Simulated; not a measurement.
# As4Ni8Nd, PBE: a self-consistent calculation at fixed positions

Program: an electronic-structure code (development build), plane waves with its own PAW datasets. The system is an isolated atom, molecule or cluster in a periodic box.

## Input

Lengths are in Å, energies in eV and positions fractional. Keys for the starting density, mixing and convergence are left out.

```yaml
crystal:
  lattice:
    - [15.892655, 0.0, 0.0]
    - [0.0, 16.143448, 0.0]
    - [0.0, 0.0, 16.273576]
  atoms:
    - { symbol: As, position: [0.568042065, 0.526290944, 0.325557902] }
    - { symbol: Ni, position: [0.64635482, 0.420302311, 0.391056164] }
    - { symbol: As, position: [0.360270865, 0.436148307, 0.412283542] }
    - { symbol: Ni, position: [0.427078452, 0.532013629, 0.337049241] }
    - { symbol: Ni, position: [0.437668696, 0.328182134, 0.478650771] }
    - { symbol: As, position: [0.589498656, 0.664218647, 0.520188663] }
    - { symbol: Ni, position: [0.542342152, 0.647845039, 0.390383521] }
    - { symbol: Ni, position: [0.666639017, 0.558926684, 0.586466266] }
    - { symbol: As, position: [0.381208, 0.573795335, 0.605508275] }
    - { symbol: Nd, position: [0.511811427, 0.498935031, 0.498266156] }
    - { symbol: Ni, position: [0.44739488, 0.671817866, 0.530281465] }
    - { symbol: Ni, position: [0.333360983, 0.556030255, 0.477054783] }
    - { symbol: Ni, position: [0.45758687, 0.467702094, 0.674442098] }
kpoints:
  mp_grid: { grid: [1, 1, 1], shift: [0.0, 0.0, 0.0] }
magnetization:
  spin_polarized: false
scf:
  occupations: { method: fermi_dirac, width: 0.0232 }
  lower_state_search: "off"
hamiltonian:
  pseudopotentials: { kind: paw }
  xc: pbe
basis:
  ecutwfc: 420
```

## Result

- Free energy: -73457.1355 eV per cell, -5650.5489 eV per atom (its zero depends on the PAW datasets)
- Energy extrapolated to zero smearing: -73457.0626 eV per cell
- Valence electrons: 218
- k-points at the start of the run: 1
- Spin: not polarised

Electrons near each atom are the smooth valence density's integral over a sphere (radii in Å: As 1.40, Ni 1.38, Nd 1.40). The spheres may overlap, only waves up to 11 Å⁻¹ are summed, and the values aren't ionic charges.

| Atom | Electrons |
|---|---|
| As 1 | 14.14 |
| Ni 2 | 17.11 |
| As 3 | 14.16 |
| Ni 4 | 17.57 |
| Ni 5 | 17.11 |
| As 6 | 14.14 |
| Ni 7 | 17.54 |
| Ni 8 | 17.13 |
| As 9 | 14.14 |
| Nd 10 | 11.56 |
| Ni 11 | 17.53 |
| Ni 12 | 17.57 |
| Ni 13 | 17.11 |

Long-wave Fourier components of the smooth valence density, as its integral over the cell times exp(-iG·r), in electrons:

| h k l | d, Å | Re | Im |
|---|---|---|---|
| 0 0 1 | 16.274 | -172 | -24.4 |
| 0 1 0 | 16.143 | -174 | 34.2 |
| 1 0 0 | 15.893 | -172 | -12.7 |
| 0 1 1 | 11.461 | 128 | -9.26 |
| 0 1 -1 | 11.461 | 137 | -49.9 |
| 1 0 1 | 11.370 | 138 | 32.3 |
| 1 0 -1 | 11.370 | 129 | -8.35 |
| 1 1 0 | 11.325 | 129 | -17.2 |
| 1 -1 0 | 11.325 | 139 | 39.9 |
| 1 1 1 | 9.296 | -98.3 | -3.35 |
| 1 1 -1 | 9.296 | -91.3 | 31.5 |
| 1 -1 1 | 9.296 | -107 | -50.3 |
| 1 -1 -1 | 9.296 | -103 | -18.6 |
| 0 0 2 | 8.137 | 73.5 | 29.9 |

This state isn't known to be the ground state.
